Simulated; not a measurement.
# Co3HoGa2, a composed functional: a self-consistent calculation at fixed positions

Program: an electronic-structure code (development build), plane waves with its own PAW datasets. The cell is a known structure type with other elements put in, at an estimated volume. It was generated, and needn't be a real material.

## Input

Lengths are in Å, energies in eV and positions fractional. Keys for the starting density, mixing and convergence are left out.

```yaml
crystal:
  lattice:
    - [5.623303, 0.0, 0.0]
    - [-2.811652, 4.869927, 0.0]
    - [0.0, 0.0, 3.406695]
  atoms:
    - { symbol: Co, position: [0.5, 0.0, 0.5] }
    - { symbol: Co, position: [0.5, 0.5, 0.5] }
    - { symbol: Co, position: [0.0, 0.5, 0.5] }
    - { symbol: Ho, position: [0.0, 0.0, 0.0] }
    - { symbol: Ga, position: [0.3333, 0.6667, 0.0] }
    - { symbol: Ga, position: [0.6666, 0.3333, 0.0] }
kpoints:
  mp_grid: { grid: [2, 2, 3], shift: [0, 0, 0] }
magnetization:
  spin_polarized: false
scf:
  occupations: { method: fermi_dirac, width: 0.1305 }
hamiltonian:
  pseudopotentials: { kind: paw }
  xc:
    exchange: pbe
    correlation: pbe
    exx: { coeff: 0.231, omega: 0.28 }
basis:
  ecutwfc: 420
```

## Result

The hybrid ran on the mesh above. Its free energy and density were then corrected to a 4×4×5 mesh, by adding the change that a PBE run showed between the two meshes.

- Free energy: -34254.0922 eV per cell, -5709.0154 eV per atom (its zero depends on the PAW datasets)
- Valence electrons: 98
- Spin: not polarised

Electrons near each atom are the smooth valence density's integral over a sphere (radii in Å: Co 1.39, Ho 1.40, Ga 1.40). The spheres may overlap, only waves up to 11 Å⁻¹ are summed, and the values aren't ionic charges.

| Atom | Electrons |
|---|---|
| Co 1 | 16.83 |
| Co 2 | 16.83 |
| Co 3 | 16.83 |
| Ho 4 | 18.75 |
| Ga 5 | 12.56 |
| Ga 6 | 12.56 |

Long-wave Fourier components of the smooth valence density, as its integral over the cell times exp(-iG·r), in electrons:

| h k l | d, Å | Re | Im |
|---|---|---|---|
| 0 1 0 | 4.870 | -9.00 | 0.00 |
| 1 0 0 | 4.870 | -9.01 | 0.00 |
| 1 -1 0 | 4.870 | -9.01 | 0.00 |
| 0 0 1 | 3.407 | -6.39 | 0.00 |
| 1 1 0 | 2.812 | 18.0 | 0.01 |
| 1 -2 0 | 2.812 | 18.0 | 0.01 |
| 2 -1 0 | 2.812 | 18.0 | 0.01 |
| 0 1 1 | 2.792 | 16.2 | 0.00 |
| 0 1 -1 | 2.792 | 16.2 | 0.00 |
| 1 0 1 | 2.792 | 16.2 | 0.00 |
| 1 0 -1 | 2.792 | 16.2 | 0.00 |
| 1 -1 1 | 2.792 | 16.2 | 0.00 |
| 1 -1 -1 | 2.792 | 16.2 | 0.00 |
| 0 2 0 | 2.435 | 36.8 | 0.00 |

A later search on this cell and these settings reached a state 101 meV per atom lower, so the state above isn't the ground state.
